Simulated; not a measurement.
# Gd2Mg6, PBE: a self-consistent calculation at fixed positions

Program: an electronic-structure code (development build), plane waves with its own PAW datasets. The cell matches entry 1523327 of the Crystallography Open Database, at 1.016 times its volume per atom.

## Input

Lengths are in Å, energies in eV and positions fractional. Keys for the starting density, mixing and convergence are left out.

```yaml
crystal:
  lattice:
    - [3.67422419, 7.34844837, 3.67422419]
    - [3.67422419, 0.0, 3.67422419]
    - [-3.67422419, 0.0, 3.67422419]
  atoms:
    - { symbol: Gd, position: [0.0, 0.0, 0.0] }
    - { symbol: Gd, position: [0.5, 0.0, 0.5] }
    - { symbol: Mg, position: [0.0, 0.5, 0.5] }
    - { symbol: Mg, position: [0.5, 0.5, 0.0] }
    - { symbol: Mg, position: [0.25, 0.25, 0.0] }
    - { symbol: Mg, position: [0.75, 0.25, 0.5] }
    - { symbol: Mg, position: [0.25, 0.75, 0.5] }
    - { symbol: Mg, position: [0.75, 0.75, 0.0] }
kpoints:
  mp_grid: { grid: [3, 4, 4], shift: [0.0, 0.0, 0.0] }
magnetization:
  spin_polarized: true
scf:
  occupations: { method: cold, width: 0.1744 }
hamiltonian:
  pseudopotentials: { kind: paw }
  xc: pbe
basis:
  ecutwfc: 420
```

## Result

- Free energy: -30208.0556 eV per cell, -3776.0069 eV per atom (its zero depends on the PAW datasets)
- Energy extrapolated to zero smearing: -30208.0565 eV per cell
- Valence electrons: 96
- k-points at the start of the run: 26 (the crystal's symmetry wasn't imposed)
- Spin: collinear
- Total spin moment of the cell: about 0.0 μB

Electrons near each atom are the smooth valence density's integral over a sphere (radii in Å: Gd 1.40, Mg 1.40). The spheres may overlap, only waves up to 11 Å⁻¹ are summed, and the values aren't ionic charges. The spin moments are the program's own, from other spheres that don't overlap.

| Atom | Electrons | Spin moment, μB |
|---|---|---|
| Gd 1 | 15.73 | -7.10 |
| Gd 2 | 15.73 | 7.10 |
| Mg 3 | 8.84 | 0.00 |
| Mg 4 | 8.84 | 0.00 |
| Mg 5 | 8.95 | 0.00 |
| Mg 6 | 8.95 | 0.00 |
| Mg 7 | 8.95 | 0.00 |
| Mg 8 | 8.95 | 0.00 |

Long-wave Fourier components of the smooth valence density, as its integral over the cell times exp(-iG·r), in electrons:

| h k l | d, Å | Re | Im |
|---|---|---|---|
| 0 1 0 | 4.243 | 10.0 | 0.00 |
| 1 0 1 | 4.243 | 10.0 | 0.00 |
| 1 0 -1 | 4.243 | 10.0 | 0.00 |
| 2 1 0 | 4.243 | 10.0 | 0.00 |
| 1 1 1 | 3.674 | 8.66 | 0.00 |
| 1 1 -1 | 3.674 | 8.66 | 0.00 |
| 2 0 0 | 3.674 | 8.66 | 0.00 |
| 0 0 2 | 2.598 | 57.7 | 0.00 |
| 2 2 0 | 2.598 | 57.7 | 0.00 |
| 1 -1 1 | 2.598 | 57.7 | 0.00 |
| 1 -1 -1 | 2.598 | 57.7 | 0.00 |
| 3 1 1 | 2.598 | 57.7 | 0.00 |
| 3 1 -1 | 2.598 | 57.7 | 0.00 |
| 0 1 2 | 2.216 | 3.04 | 0.00 |

This state isn't known to be the ground state.
